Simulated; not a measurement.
# I6Bi2Sb, a composed functional: a self-consistent calculation at fixed positions

Program: an electronic-structure code (development build), plane waves with its own PAW datasets. The cell is a known structure type with other elements put in, then strained and with its atoms displaced. It was generated, and needn't be a real material.

## Input

Lengths are in Å, energies in eV and positions fractional. Keys for the starting density, mixing and convergence are left out.

```yaml
crystal:
  lattice:
    - [-0.003193, 5.788248, 5.679374]
    - [5.569722, -0.048712, 5.724893]
    - [5.525646, 5.78969, -0.004636]
  atoms:
    - { symbol: I, position: [0.70192, 0.276512, 0.225425] }
    - { symbol: I, position: [0.231322, 0.744107, 0.241564] }
    - { symbol: I, position: [0.260163, 0.768781, 0.702625] }
    - { symbol: I, position: [0.814442, 0.211107, 0.736745] }
    - { symbol: I, position: [0.239924, 0.253373, 0.778863] }
    - { symbol: I, position: [0.69397, 0.761828, 0.259887] }
    - { symbol: Bi, position: [0.228419, 0.286914, 0.261321] }
    - { symbol: Bi, position: [0.705381, 0.80057, 0.760473] }
    - { symbol: Sb, position: [0.001684, 0.014584, 0.939676] }
kpoints:
  mp_grid: { grid: [3, 3, 3], shift: [0.0, 0.5, 0.0] }
magnetization:
  spin_polarized: false
scf:
  occupations: { method: fermi_dirac }
  lower_state_search: "off"
hamiltonian:
  pseudopotentials: { kind: paw }
  xc: { exchange: r2scan, correlation: pbesol }
basis:
  ecutwfc: 500
```

## Result

- Free energy: -76582.2184 eV per cell, -8509.1354 eV per atom (its zero depends on the PAW datasets)
- Energy extrapolated to zero smearing: -76582.0668 eV per cell
- Valence electrons: 147
- k-points at the start of the run: 14
- Spin: not polarised

Electrons near each atom are the smooth valence density's integral over a sphere (radii in Å: I 1.40, Bi 1.40, Sb 1.40). The spheres may overlap, only waves up to 11 Å⁻¹ are summed, and the values aren't ionic charges.

| Atom | Electrons |
|---|---|
| I 1 | 15.05 |
| I 2 | 15.04 |
| I 3 | 15.13 |
| I 4 | 15.38 |
| I 5 | 15.06 |
| I 6 | 15.03 |
| Bi 7 | 12.48 |
| Bi 8 | 12.48 |
| Sb 9 | 13.36 |

Long-wave Fourier components of the smooth valence density, as its integral over the cell times exp(-iG·r), in electrons:

| h k l | d, Å | Re | Im |
|---|---|---|---|
| 0 1 0 | 6.619 | 17.1 | -0.83 |
| 0 0 1 | 6.550 | 11.3 | 3.86 |
| 1 0 0 | 6.549 | 9.16 | -3.17 |
| 1 1 1 | 6.545 | 14.9 | 3.91 |
| 1 0 1 | 5.813 | 15.3 | 15.5 |
| 1 1 0 | 5.704 | 17.1 | -4.91 |
| 0 1 1 | 5.549 | 17.0 | 10.2 |
| 0 1 -1 | 4.089 | 2.86 | -21.7 |
| 2 1 1 | 4.054 | 7.26 | 7.90 |
| 1 -1 0 | 4.030 | 6.19 | 16.5 |
| 1 1 2 | 3.997 | 4.91 | -13.1 |
| 1 2 1 | 3.992 | 3.72 | -2.20 |
| 1 0 -1 | 3.963 | 4.88 | -9.00 |
| 1 -1 1 | 3.503 | 1.66 | 4.45 |

This state isn't known to be the ground state.
